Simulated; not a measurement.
# Sb2Tm2, PBE +U: a self-consistent calculation at fixed positions

Program: an electronic-structure code (development build), plane waves with its own PAW datasets. The cell matches entry 1537608 of the Crystallography Open Database, at 1.013 times its volume per atom.

## Input

Lengths are in Å, energies in eV and positions fractional. Keys for the starting density, mixing and convergence are left out.

```yaml
crystal:
  lattice:
    - [3.10799282, 3.10799282, 6.21598565]
    - [6.21598565, 3.10799282, 3.10799282]
    - [3.10799282, 6.21598565, 3.10799282]
  atoms:
    - { symbol: Sb, position: [0.0, 0.0, 0.0] }
    - { symbol: Sb, position: [0.5, 0.5, 0.5] }
    - { symbol: Tm, position: [0.25, 0.25, 0.25], spin: 2.0 }
    - { symbol: Tm, position: [0.75, 0.75, 0.75], spin: 2.0 }
kpoints:
  mp_grid: { grid: [5, 5, 5], shift: [0.5, 0.5, 0.5] }
magnetization:
  spin_polarized: true
scf:
  occupations: { method: fermi_dirac }
hamiltonian:
  pseudopotentials: { kind: paw }
  xc: pbe
  hubbard:
    projectors: all-electron-ortho-atomic
    sites: [{ species: Tm, l: f, u_eff: 6.03 }]
basis:
  ecutwfc: 420
```

## Result

- Free energy: -38794.1252 eV per cell, -9698.5313 eV per atom (its zero depends on the PAW datasets)
- Energy extrapolated to zero smearing: -38794.0432 eV per cell
- Valence electrons: 76
- k-points at the start of the run: 63 (the crystal's symmetry wasn't imposed)
- Spin: collinear
- Total spin moment of the cell: about 3.2 μB

Electrons near each atom are the smooth valence density's integral over a sphere (radii in Å: Sb 1.40, Tm 1.40). The spheres may overlap, only waves up to 11 Å⁻¹ are summed, and the values aren't ionic charges. The spin moments are the program's own, from other spheres that don't overlap.

| Atom | Electrons | Spin moment, μB |
|---|---|---|
| Sb 1 | 13.30 | -0.01 |
| Sb 2 | 13.30 | -0.01 |
| Tm 3 | 20.76 | 1.60 |
| Tm 4 | 20.76 | 1.60 |

Long-wave Fourier components of the smooth valence density, as its integral over the cell times exp(-iG·r), in electrons:

| h k l | d, Å | Re | Im |
|---|---|---|---|
| 0 1 1 | 3.589 | -13.9 | 0.00 |
| 1 0 1 | 3.589 | -13.9 | 0.00 |
| 1 1 0 | 3.589 | -13.9 | 0.00 |
| 2 2 2 | 3.589 | -13.9 | 0.00 |
| 1 1 2 | 3.108 | 50.2 | 0.00 |
| 1 2 1 | 3.108 | 50.2 | 0.00 |
| 2 1 1 | 3.108 | 50.2 | 0.00 |
| 0 1 -1 | 2.198 | 38.3 | 0.00 |
| 1 0 -1 | 2.198 | 38.3 | 0.00 |
| 1 -1 0 | 2.198 | 38.3 | 0.00 |
| 2 3 3 | 2.198 | 38.2 | 0.00 |
| 3 2 3 | 2.198 | 38.2 | 0.00 |
| 3 3 2 | 2.198 | 38.3 | 0.00 |
| 1 0 2 | 2.101 | 0.00 | 0.02 |

A later search on this cell and these settings reached a state 4.2 meV per atom lower, so the state above isn't the ground state. An open f shell has many self-consistent states, and a run often ends in a higher one.
